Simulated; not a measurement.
# OV, r2SCAN with spin-orbit coupling: a self-consistent calculation at fixed positions

Program: an electronic-structure code (development build), plane waves with its own PAW datasets. The cell is a known structure type with other elements put in, then strained and with its atoms displaced. It was generated, and needn't be a real material.

## Input

Lengths are in Å, energies in eV and positions fractional. Keys for the starting density, mixing and convergence are left out.

```yaml
crystal:
  lattice:
    - [0.013758, 2.152559, 2.188691]
    - [2.120325, 0.01, 2.192449]
    - [2.143169, 2.17916, -0.012843]
  atoms:
    - { symbol: O, position: [0.454595, 0.51539, 0.513124] }
    - { symbol: V, position: [0.018563, 0.034711, 0.974195], spin: 2, spin_axis: [0.70119, 0.71296, -0.0042] }
kpoints:
  mp_grid: { grid: [7, 7, 7], shift: [0.5, 0.5, 0.0] }
magnetization:
  noncollinear: true
  spin_orbit: true
scf:
  occupations: { method: fermi_dirac }
hamiltonian:
  pseudopotentials: { kind: paw_fr }
  xc: r2scan
basis:
  ecutwfc: 500
```

## Result

- Free energy: -3486.0373 eV per cell, -1743.0186 eV per atom (its zero depends on the PAW datasets)
- Energy extrapolated to zero smearing: -3486.0243 eV per cell
- Valence electrons: 19
- k-points at the start of the run: 343
- Spin: spinor wavefunctions
- Total spin moment of the cell: about (2.0, 2.0, 0.0) μB

Electrons near each atom are the smooth valence density's integral over a sphere (radii in Å: O 0.95, V 1.40). The spheres may overlap, only waves up to 11 Å⁻¹ are summed, and the values aren't ionic charges. The spin moments are the program's own, under a smooth weight round each atom that overlaps its neighbours', so an atom can show some of a neighbour's spin and they needn't add up to the total.

| Atom | Electrons | Spin moment (x, y, z), μB |
|---|---|---|
| O 1 | 5.81 | 0.36, 0.37, 0.00 |
| V 2 | 12.46 | 1.64, 1.67, -0.01 |

Long-wave Fourier components of the smooth valence density, as the integral over the cell of the density times exp(-iG·r), in electrons:

| h k l | d, Å | Re | Im |
|---|---|---|---|
| 0 0 1 | 2.519 | 3.34 | 1.54 |
| 1 1 1 | 2.499 | 3.32 | -1.70 |
| 0 1 0 | 2.483 | 3.24 | -1.21 |
| 1 0 0 | 2.477 | 3.48 | -1.97 |
| 1 1 0 | 2.197 | 9.50 | -1.48 |
| 1 0 1 | 2.161 | 9.65 | 0.97 |
| 0 1 1 | 2.125 | 9.48 | -0.94 |
| 0 1 -1 | 1.546 | 5.70 | -1.53 |
| 2 1 1 | 1.535 | 5.58 | -0.41 |
| 1 0 -1 | 1.530 | 5.57 | -0.40 |
| 1 1 2 | 1.528 | 5.84 | 0.00 |
| 1 2 1 | 1.524 | 5.51 | -1.48 |
| 1 -1 0 | 1.502 | 5.49 | 1.07 |
| 1 1 -1 | 1.325 | 1.32 | -1.72 |

This state isn't known to be the ground state.
